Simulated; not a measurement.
# Te6, PBE: a self-consistent calculation at fixed positions

Program: an electronic-structure code (development build), plane waves with its own PAW datasets. The cell is strained, with displaced atoms. It was generated, and needn't be a real material.

## Input

Lengths are in Å, energies in eV and positions fractional. Keys for the starting density, mixing and convergence are left out.

```yaml
crystal:
  lattice:
    - [-0.042794, 4.812555, -0.051904]
    - [4.200984, -2.444484, -0.062223]
    - [-0.092718, 0.088979, -7.653496]
  atoms:
    - { symbol: Te, position: [0.318287, 0.665853, 0.174802] }
    - { symbol: Te, position: [0.408408, 0.793286, 0.674249] }
    - { symbol: Te, position: [0.705437, 0.389109, 0.295996] }
    - { symbol: Te, position: [0.682985, 0.33005, 0.831439] }
    - { symbol: Te, position: [0.972203, 0.035797, 0.009333] }
    - { symbol: Te, position: [0.981251, 0.957194, 0.50716] }
kpoints:
  mp_grid: { grid: [4, 4, 3], shift: [0.5, 0.5, 0.0] }
magnetization:
  spin_polarized: false
scf:
  occupations: { method: fermi_dirac }
  lower_state_search: "off"
hamiltonian:
  pseudopotentials: { kind: paw }
  xc: pbe
basis:
  ecutwfc: 420
```

## Result

- Free energy: -41876.2802 eV per cell, -6979.3800 eV per atom (its zero depends on the PAW datasets)
- Energy extrapolated to zero smearing: -41876.2176 eV per cell
- Valence electrons: 96
- k-points at the start of the run: 24
- Spin: not polarised

Electrons near each atom are the smooth valence density's integral over a sphere (radii in Å: Te 1.40). The spheres may overlap, only waves up to 11 Å⁻¹ are summed, and the values aren't ionic charges.

| Atom | Electrons |
|---|---|
| Te 1 | 14.16 |
| Te 2 | 14.21 |
| Te 3 | 14.15 |
| Te 4 | 14.19 |
| Te 5 | 14.11 |
| Te 6 | 14.12 |

Long-wave Fourier components of the smooth valence density, as its integral over the cell times exp(-iG·r), in electrons:

| h k l | d, Å | Re | Im |
|---|---|---|---|
| 0 0 1 | 7.652 | 2.91 | -1.48 |
| 1 -1 0 | 4.203 | -4.98 | 0.07 |
| 0 1 0 | 4.180 | 5.33 | 4.11 |
| 1 0 0 | 4.138 | 0.46 | 8.32 |
| 0 0 2 | 3.826 | -5.94 | -4.80 |
| 1 -1 1 | 3.707 | -1.91 | 1.96 |
| 0 1 1 | 3.683 | -3.52 | 2.25 |
| 1 0 1 | 3.677 | -1.44 | -4.52 |
| 1 -1 -1 | 3.660 | -1.69 | 8.43 |
| 0 1 -1 | 3.654 | -4.29 | -19.1 |
| 1 0 -1 | 3.604 | 2.78 | 5.79 |
| 1 -1 2 | 2.851 | 51.2 | 6.22 |
| 1 0 2 | 2.844 | 6.14 | 1.51 |
| 0 1 2 | 2.835 | 49.3 | -7.73 |

This state isn't known to be the ground state.
